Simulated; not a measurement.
# Pd2SnSm, a composed functional +U: a self-consistent calculation at fixed positions

Program: an electronic-structure code (development build), plane waves with its own PAW datasets. The cell is a known structure type with other elements put in, at an estimated volume. It was generated, and needn't be a real material.

## Input

Lengths are in Å, energies in eV and positions fractional. Keys for the starting density, mixing and convergence are left out.

```yaml
crystal:
  lattice:
    - [0.0, 3.44165606, 3.44165606]
    - [3.44165606, 0.0, 3.44165606]
    - [3.44165606, 3.44165606, 0.0]
  atoms:
    - { symbol: Pd, position: [0.25, 0.25, 0.25] }
    - { symbol: Pd, position: [0.75, 0.75, 0.75] }
    - { symbol: Sn, position: [0.0, 0.0, 0.0] }
    - { symbol: Sm, position: [0.5, 0.5, 0.5] }
kpoints:
  mp_grid: { grid: [5, 5, 5], shift: [0.0, 0.0, 0.0] }
magnetization:
  spin_polarized: false
scf:
  occupations: { method: fermi_dirac, width: 0.0335 }
hamiltonian:
  pseudopotentials: { kind: paw }
  xc:
    exchange: { pbe: { weight: 1.0, kappa: 1.057, mu: 0.2646 } }
    correlation: { pbe: { weight: 1.0, beta: 0.0437 } }
  hubbard:
    projectors: all-electron-ortho-atomic
    sites: [{ species: Sm, l: f, u_eff: 7.07 }]
basis:
  ecutwfc: 420
```

## Result

- Free energy: -28432.3081 eV per cell, -7108.0770 eV per atom (its zero depends on the PAW datasets)
- Energy extrapolated to zero smearing: -28432.2997 eV per cell
- Valence electrons: 66
- k-points at the start of the run: 63 (the crystal's symmetry wasn't imposed)
- Spin: not polarised

Electrons near each atom are the smooth valence density's integral over a sphere (radii in Å: Pd 1.40, Sn 1.40, Sm 1.40). The spheres may overlap, only waves up to 11 Å⁻¹ are summed, and the values aren't ionic charges.

| Atom | Electrons |
|---|---|
| Pd 1 | 17.28 |
| Pd 2 | 17.28 |
| Sn 3 | 12.25 |
| Sm 4 | 13.94 |

Eigenvalues of the Hubbard occupation matrices (for one spin):

- Sm 4 4f: 0.00 0.00 0.00 0.00 0.98 0.98 0.98

Long-wave Fourier components of the smooth valence density, as the integral over the cell of the density times exp(-iG·r), in electrons:

| h k l | d, Å | Re | Im |
|---|---|---|---|
| 0 0 1 | 3.974 | -1.01 | 0.00 |
| 0 1 0 | 3.974 | -1.02 | 0.00 |
| 1 0 0 | 3.974 | -1.01 | 0.00 |
| 1 1 1 | 3.974 | -1.01 | 0.00 |
| 0 1 1 | 3.442 | -6.77 | 0.00 |
| 1 0 1 | 3.442 | -6.77 | 0.00 |
| 1 1 0 | 3.442 | -6.77 | 0.00 |
| 0 1 -1 | 2.434 | 32.8 | 0.00 |
| 1 0 -1 | 2.434 | 32.8 | 0.00 |
| 1 1 2 | 2.434 | 32.8 | 0.00 |
| 1 2 1 | 2.434 | 32.8 | 0.00 |
| 1 -1 0 | 2.434 | 32.8 | 0.00 |
| 2 1 1 | 2.434 | 32.8 | 0.00 |
| 0 1 2 | 2.075 | -0.09 | 0.00 |

This state isn't known to be the ground state. Spin polarisation was switched off, and a magnetic state may lie much lower.
